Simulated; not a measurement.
# Zr3Ba3O9, a composed functional: a self-consistent calculation at fixed positions

Program: an electronic-structure code (development build), plane waves with its own PAW datasets. The cell is a slab in vacuum. It was generated, and needn't be a real material.

## Input

Lengths are in Å, energies in eV and positions fractional. Keys for the starting density, mixing and convergence are left out.

```yaml
crystal:
  lattice:
    - [4.19629, 0.0, 0.0]
    - [-0.050885, 4.166419, 0.0]
    - [0.0, 0.0, 27.64852048]
  atoms:
    - { symbol: Zr, position: [0.977672, 0.991289, 0.31147859] }
    - { symbol: Zr, position: [0.963304, 0.016804, 0.46422138] }
    - { symbol: Zr, position: [0.91574, 0.997844, 0.61546232] }
    - { symbol: Ba, position: [0.478935, 0.501328, 0.38454723] }
    - { symbol: Ba, position: [0.43502, 0.494446, 0.54191969] }
    - { symbol: Ba, position: [0.402516, 0.498249, 0.69079675] }
    - { symbol: O, position: [0.994161, 0.49041, 0.30743056] }
    - { symbol: O, position: [0.951869, 0.496106, 0.46315446] }
    - { symbol: O, position: [0.906646, 0.50348, 0.61780364] }
    - { symbol: O, position: [0.952442, 0.978991, 0.38783219] }
    - { symbol: O, position: [0.937362, 0.009662, 0.54332344] }
    - { symbol: O, position: [0.89305, 0.032854, 0.69256945] }
    - { symbol: O, position: [0.490765, 0.030027, 0.30766408] }
    - { symbol: O, position: [0.449124, 0.995269, 0.45965074] }
    - { symbol: O, position: [0.407206, 0.013617, 0.61514112] }
kpoints:
  mp_grid: { grid: [4, 4, 1], shift: [0.5, 0.0, 0.0] }
magnetization:
  spin_polarized: false
scf:
  occupations: { method: gaussian, width: 0.0678 }
  lower_state_search: "off"
hamiltonian:
  pseudopotentials: { kind: paw }
  xc:
    exchange: { pbe: { weight: 1.0, kappa: 0.69, mu: 0.101 } }
    correlation: { pbe: { weight: 1.0, beta: 0.0847 } }
efield:
  axis: 3
  dipole_correction: true
basis:
  ecutwfc: 420
```

## Result

- Free energy: -34793.2505 eV per cell, -2319.5500 eV per atom (its zero depends on the PAW datasets)
- Energy extrapolated to zero smearing: -34793.2505 eV per cell
- Valence electrons: 120
- k-points at the start of the run: 8
- Spin: not polarised

Electrons near each atom are the smooth valence density's integral over a sphere (radii in Å: Zr 1.40, Ba 1.40, O 0.95). The spheres may overlap, only waves up to 11 Å⁻¹ are summed, and the values aren't ionic charges.

| Atom | Electrons |
|---|---|
| Zr 1 | 10.29 |
| Zr 2 | 10.46 |
| Zr 3 | 10.62 |
| Ba 4 | 7.36 |
| Ba 5 | 7.36 |
| Ba 6 | 7.34 |
| O 7 | 5.66 |
| O 8 | 5.69 |
| O 9 | 5.70 |
| O 10 | 5.66 |
| O 11 | 5.70 |
| O 12 | 5.55 |
| O 13 | 5.64 |
| O 14 | 5.67 |
| O 15 | 5.69 |

Long-wave Fourier components of the smooth valence density, as its integral over the cell times exp(-iG·r), in electrons:

| h k l | d, Å | Re | Im |
|---|---|---|---|
| 0 0 1 | 27.648 | -82.6 | -3.31 |
| 0 0 2 | 13.824 | 10.3 | 0.23 |
| 0 0 3 | 9.216 | 27.2 | 5.45 |
| 0 0 4 | 6.912 | -11.9 | -3.59 |
| 0 0 5 | 5.530 | -13.5 | -8.62 |
| 0 0 6 | 4.608 | 10.4 | 21.1 |
| 1 0 0 | 4.196 | 21.4 | 7.65 |
| 0 1 0 | 4.166 | 22.7 | -2.89 |
| 1 0 1 | 4.149 | -16.1 | -9.36 |
| 1 0 -1 | 4.149 | -13.7 | -1.72 |
| 0 1 1 | 4.120 | -15.1 | -1.86 |
| 0 1 -1 | 4.120 | -16.8 | 5.06 |
| 1 0 2 | 4.015 | 4.15 | 2.50 |
| 1 0 -2 | 4.015 | 0.46 | -0.56 |

This state isn't known to be the ground state.
